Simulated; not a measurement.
# Rb2Au2O4, PBE: a self-consistent calculation at fixed positions

Program: an electronic-structure code (development build), plane waves with its own PAW datasets. The cell is strained, with displaced atoms. It was generated, and needn't be a real material.

## Input

Lengths are in Å, energies in eV and positions fractional. Keys for the starting density, mixing and convergence are left out.

```yaml
crystal:
  lattice:
    - [4.324003, 0.115265, -0.06768]
    - [2.006546, -5.900818, -0.088594]
    - [0.088458, -0.053062, -5.962011]
  atoms:
    - { symbol: Rb, position: [0.315014, 0.39041, 0.752247] }
    - { symbol: Rb, position: [0.699502, 0.611384, 0.271264] }
    - { symbol: Au, position: [0.008443, 0.99545, 0.754618] }
    - { symbol: Au, position: [0.986317, 0.99485, 0.242211] }
    - { symbol: O, position: [0.106433, 0.756454, 0.003361] }
    - { symbol: O, position: [0.86598, 0.237498, 0.492499] }
    - { symbol: O, position: [0.873546, 0.244883, 0.996181] }
    - { symbol: O, position: [0.107633, 0.746272, 0.489682] }
kpoints:
  mp_grid: { grid: [4, 3, 3], shift: [0.0, 0.5, 0.0] }
magnetization:
  spin_polarized: false
scf:
  occupations: { method: cold, width: 0.0172 }
  lower_state_search: "off"
hamiltonian:
  pseudopotentials: { kind: paw }
  xc: pbe
basis:
  ecutwfc: 420
```

## Result

- Free energy: -35098.3830 eV per cell, -4387.2979 eV per atom (its zero depends on the PAW datasets)
- Energy extrapolated to zero smearing: -35098.3830 eV per cell
- Valence electrons: 80
- k-points at the start of the run: 19
- Spin: not polarised

Electrons near each atom are the smooth valence density's integral over a sphere (radii in Å: Rb 1.40, Au 1.40, O 0.95). The spheres may overlap, only waves up to 11 Å⁻¹ are summed, and the values aren't ionic charges.

| Atom | Electrons |
|---|---|
| Rb 1 | 7.55 |
| Rb 2 | 7.57 |
| Au 3 | 17.95 |
| Au 4 | 18.06 |
| O 5 | 5.61 |
| O 6 | 5.56 |
| O 7 | 5.56 |
| O 8 | 5.55 |

Long-wave Fourier components of the smooth valence density, as the integral over the cell of the density times exp(-iG·r), in electrons:

| h k l | d, Å | Re | Im |
|---|---|---|---|
| 0 0 1 | 5.959 | 0.43 | -0.55 |
| 0 1 0 | 5.951 | 22.7 | 1.07 |
| 0 1 1 | 4.252 | 9.70 | -0.60 |
| 0 1 -1 | 4.171 | -6.10 | -0.45 |
| 1 0 0 | 4.130 | 39.7 | 1.76 |
| 1 1 0 | 3.992 | 38.7 | 2.89 |
| 1 0 1 | 3.432 | 12.1 | -1.54 |
| 1 1 1 | 3.372 | -5.89 | 0.42 |
| 1 0 -1 | 3.358 | -9.19 | -0.02 |
| 1 1 -1 | 3.264 | 7.84 | 0.01 |
| 1 -1 0 | 3.002 | 18.7 | -1.18 |
| 0 0 2 | 2.979 | -13.4 | 1.78 |
| 0 2 0 | 2.976 | 6.76 | 0.56 |
| 1 2 0 | 2.847 | 16.8 | -0.07 |

This state isn't known to be the ground state.
